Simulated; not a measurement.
# Ir2Mn6N2, PBE +U: a self-consistent calculation at fixed positions

Program: an electronic-structure code (development build), plane waves with its own PAW datasets. The cell is strained, with displaced atoms. It was generated, and needn't be a real material.

## Input

Lengths are in Å, energies in eV and positions fractional. Keys for the starting density, mixing and convergence are left out.

```yaml
crystal:
  lattice:
    - [4.007809, 0.082347, -3.973761]
    - [0.0426, 3.96682, -0.039746]
    - [4.037969, 0.002854, 4.003922]
  atoms:
    - { symbol: Ir, position: [0.946735, 0.993498, 0.989604], spin: 0.7 }
    - { symbol: Ir, position: [0.48002, 0.914973, 0.478482], spin: 0.7 }
    - { symbol: Mn, position: [0.239085, 0.550078, 0.738767], spin: 3.15 }
    - { symbol: Mn, position: [0.787474, 0.528063, 0.27044], spin: 3.15 }
    - { symbol: Mn, position: [0.981644, 0.952406, 0.485899], spin: 3.15 }
    - { symbol: Mn, position: [0.501137, 0.025239, 0.015116], spin: 3.15 }
    - { symbol: Mn, position: [0.246977, 0.450113, 0.24227], spin: 3.15 }
    - { symbol: Mn, position: [0.741019, 0.462964, 0.759894], spin: 3.15 }
    - { symbol: "N", position: [0.054862, 0.499763, 0.47001] }
    - { symbol: "N", position: [0.474486, 0.442748, 0.989428] }
  symmetry: { detect: false, time_reversal: true }
kpoints:
  mp_grid: { grid: [3, 5, 3], shift: [0.5, 0.5, 0.0] }
magnetization:
  spin_polarized: true
scf:
  occupations: { method: methfessel_paxton, width: 0.0193 }
hamiltonian:
  pseudopotentials: { kind: paw }
  xc: pbe
  hubbard:
    projectors: all-electron-ortho-atomic
    sites:
      - { species: Ir, l: d, u_eff: 3.2 }
      - { species: Mn, l: d, u_eff: 5.76 }
      - { species: "N", l: p, u_eff: 0.0 }
    v: [{ species: [Ir, "N"], l: [d, p], v: 0.94, r_cut: 3.541 }]
basis:
  ecutwfc: 420
```

## Result

- Free energy: -48010.4879 eV per cell, -4801.0488 eV per atom (its zero depends on the PAW datasets)
- Energy extrapolated to zero smearing: -48010.4879 eV per cell
- Valence electrons: 134
- k-points at the start of the run: 23
- Spin: collinear
- Total spin moment of the cell: about 8.8 μB

Electrons near each atom are the smooth valence density's integral over a sphere (radii in Å: Ir 1.40, Mn 1.40, N 1.02). The spheres may overlap, only waves up to 11 Å⁻¹ are summed, and the values aren't ionic charges. The spin moments are the program's own, from other spheres that don't overlap.

| Atom | Electrons | Spin moment, μB |
|---|---|---|
| Ir 1 | 16.23 | 0.10 |
| Ir 2 | 16.19 | 0.06 |
| Mn 3 | 14.84 | 3.49 |
| Mn 4 | 14.73 | 3.64 |
| Mn 5 | 14.84 | -3.45 |
| Mn 6 | 15.21 | -3.09 |
| Mn 7 | 15.38 | 3.05 |
| Mn 8 | 14.45 | 3.81 |
| N 9 | 5.45 | -0.08 |
| N 10 | 5.32 | -0.01 |

Long-wave Fourier components of the smooth valence density, as its integral over the cell times exp(-iG·r), in electrons:

| h k l | d, Å | Re | Im |
|---|---|---|---|
| 0 0 1 | 5.686 | -0.98 | -3.95 |
| 1 0 0 | 5.642 | 2.48 | 2.01 |
| 1 0 1 | 4.022 | -8.53 | 3.41 |
| 1 0 -1 | 3.988 | -6.54 | 5.90 |
| 0 1 0 | 3.966 | -7.18 | 6.51 |
| 1 1 0 | 3.290 | -1.65 | 7.04 |
| 0 1 1 | 3.254 | 1.68 | -14.0 |
| 0 1 -1 | 3.251 | 4.41 | -10.1 |
| 1 -1 0 | 3.201 | -2.84 | 3.31 |
| 1 1 1 | 2.855 | 3.53 | 23.0 |
| 0 0 2 | 2.843 | 5.26 | 6.76 |
| 1 1 -1 | 2.841 | 3.81 | -7.18 |
| 2 0 0 | 2.821 | 3.32 | 10.9 |
| 1 -1 1 | 2.794 | 5.07 | -7.08 |

This state isn't known to be the ground state.
